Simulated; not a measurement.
# Te2K2F8, r2SCAN: a self-consistent calculation at fixed positions

Program: an electronic-structure code (development build), plane waves with its own PAW datasets. The cell is a known structure type with other elements put in, at an estimated volume, with no exact symmetry. It was generated, and needn't be a real material.

## Input

Lengths are in Å, energies in eV and positions fractional. Keys for the starting density, mixing and convergence are left out.

```yaml
crystal:
  lattice:
    - [-0.00247423, 5.98370171, 0.00252998]
    - [5.96271808, -0.00247423, 0.00048987]
    - [2.97967736, 2.98832172, -5.41805973]
  atoms:
    - { symbol: Te, position: [0.493204, 0.016093, 0.991682] }
    - { symbol: Te, position: [0.995312, 0.509654, 0.0025] }
    - { symbol: K, position: [0.742614, 0.761667, 0.507168] }
    - { symbol: K, position: [0.255698, 0.279897, 0.467322] }
    - { symbol: F, position: [0.559714, 0.03387, 0.253224] }
    - { symbol: F, position: [0.027505, 0.212202, 0.23945] }
    - { symbol: F, position: [0.232869, 0.715153, 0.247471] }
    - { symbol: F, position: [0.747112, 0.528538, 0.238677] }
    - { symbol: F, position: [0.953414, 0.789281, 0.761461] }
    - { symbol: F, position: [0.445183, 0.921844, 0.797059] }
    - { symbol: F, position: [0.255964, 0.462888, 0.762279] }
    - { symbol: F, position: [0.777231, 0.301665, 0.749553] }
kpoints:
  mp_grid: { grid: [4, 4, 4], shift: [0.5, 0.0, 0.5] }
magnetization:
  spin_polarized: false
scf:
  occupations: { method: fermi_dirac }
  lower_state_search: "off"
hamiltonian:
  pseudopotentials: { kind: paw }
  xc: r2scan
basis:
  ecutwfc: 500
```

## Result

- Free energy: -23552.1311 eV per cell, -1962.6776 eV per atom (its zero depends on the PAW datasets)
- Energy extrapolated to zero smearing: -23552.0056 eV per cell
- Valence electrons: 106
- k-points at the start of the run: 32
- Spin: not polarised

Electrons near each atom are the smooth valence density's integral over a sphere (radii in Å: Te 1.40, K 1.40, F 0.96). The spheres may overlap, only waves up to 11 Å⁻¹ are summed, and the values aren't ionic charges.

| Atom | Electrons |
|---|---|
| Te 1 | 14.97 |
| Te 2 | 15.53 |
| K 3 | 7.89 |
| K 4 | 7.87 |
| F 5 | 6.76 |
| F 6 | 6.82 |
| F 7 | 6.82 |
| F 8 | 6.94 |
| F 9 | 6.81 |
| F 10 | 6.87 |
| F 11 | 6.84 |
| F 12 | 6.80 |

Long-wave Fourier components of the smooth valence density, as its integral over the cell times exp(-iG·r), in electrons:

| h k l | d, Å | Re | Im |
|---|---|---|---|
| 0 0 1 | 5.420 | 15.4 | -0.99 |
| 1 0 0 | 5.240 | 1.32 | 0.67 |
| 1 0 1 | 5.237 | -0.42 | -1.58 |
| 0 1 0 | 5.225 | -1.77 | 1.10 |
| 0 1 1 | 5.224 | -1.85 | -0.16 |
| 1 -1 0 | 4.225 | -26.4 | 1.03 |
| 1 1 1 | 4.222 | -23.3 | -1.28 |
| 1 -1 -1 | 3.333 | -32.7 | -3.76 |
| 1 1 0 | 3.332 | -31.1 | 0.40 |
| 1 -1 1 | 3.332 | -30.9 | -3.39 |
| 1 1 2 | 3.329 | -32.6 | -1.58 |
| 1 0 -1 | 3.094 | -0.34 | -0.66 |
| 1 0 2 | 3.092 | 1.88 | -5.32 |
| 0 1 -1 | 3.090 | 3.97 | 0.74 |

This state isn't known to be the ground state.
